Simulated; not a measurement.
# O8TaRb3, PBE: a self-consistent calculation at fixed positions

Program: an electronic-structure code (development build), plane waves with its own PAW datasets. The cell is strained, with displaced atoms. It was generated, and needn't be a real material.

## Input

Lengths are in Å, energies in eV and positions fractional. Keys for the starting density, mixing and convergence are left out.

```yaml
crystal:
  lattice:
    - [-3.817174, 3.813539, 4.246963]
    - [3.574212, -3.768533, 3.995035]
    - [3.577441, 3.5288, -4.207589]
  atoms:
    - { symbol: O, position: [0.338648, 0.341046, 0.27164] }
    - { symbol: O, position: [0.664054, 0.934552, 0.000157] }
    - { symbol: O, position: [0.067592, 0.071767, 0.729845] }
    - { symbol: O, position: [0.936099, 0.660106, 0.003912] }
    - { symbol: Ta, position: [0.000104, 0.00128, 0.001987] }
    - { symbol: Rb, position: [0.501614, 0.503751, 0.003032] }
    - { symbol: O, position: [0.272594, 0.272456, 0.42615] }
    - { symbol: O, position: [0.730298, 0.157324, 0.005477] }
    - { symbol: O, position: [0.849405, 0.843136, 0.574335] }
    - { symbol: O, position: [0.154319, 0.72629, 0.998371] }
    - { symbol: Rb, position: [0.752254, 0.2502, 0.502491] }
    - { symbol: Rb, position: [0.249546, 0.751425, 0.501456] }
kpoints:
  mp_grid: { grid: [4, 4, 4], shift: [0.5, 0.0, 0.0] }
magnetization:
  spin_polarized: false
scf:
  occupations: { method: fermi_dirac }
  lower_state_search: "off"
hamiltonian:
  pseudopotentials: { kind: paw }
  xc: pbe
basis:
  ecutwfc: 420
```

## Result

- Free energy: -24268.8253 eV per cell, -2022.4021 eV per atom (its zero depends on the PAW datasets)
- Energy extrapolated to zero smearing: -24268.8251 eV per cell
- Valence electrons: 88
- k-points at the start of the run: 32
- Spin: not polarised

Electrons near each atom are the smooth valence density's integral over a sphere (radii in Å: O 0.95, Ta 1.40, Rb 1.40). The spheres may overlap, only waves up to 11 Å⁻¹ are summed, and the values aren't ionic charges.

| Atom | Electrons |
|---|---|
| O 1 | 5.71 |
| O 2 | 5.75 |
| O 3 | 5.75 |
| O 4 | 5.66 |
| Ta 5 | 11.05 |
| Rb 6 | 7.47 |
| O 7 | 5.69 |
| O 8 | 5.71 |
| O 9 | 5.74 |
| O 10 | 5.61 |
| Rb 11 | 7.48 |
| Rb 12 | 7.48 |

Long-wave Fourier components of the smooth valence density, as the integral over the cell of the density times exp(-iG·r), in electrons:

| h k l | d, Å | Re | Im |
|---|---|---|---|
| 1 0 -1 | 5.553 | 11.9 | 0.06 |
| 1 0 0 | 5.496 | 12.5 | -0.06 |
| 0 1 -1 | 5.453 | 11.9 | -0.06 |
| 1 -1 0 | 5.288 | 13.6 | 0.23 |
| 0 1 0 | 5.240 | 11.6 | -0.10 |
| 0 0 1 | 4.951 | 13.6 | -0.33 |
| 1 1 -1 | 4.115 | 0.69 | 0.13 |
| 1 -1 1 | 3.665 | 3.17 | 0.14 |
| 1 -1 -1 | 3.565 | 2.86 | 0.49 |
| 2 0 -1 | 3.328 | 14.9 | -17.7 |
| 1 1 -2 | 3.221 | 14.5 | 17.6 |
| 0 2 -1 | 3.173 | 14.4 | -17.0 |
| 2 -1 0 | 3.142 | -1.76 | -15.7 |
| 2 -1 -1 | 3.120 | -1.52 | -15.4 |

This state isn't known to be the ground state.
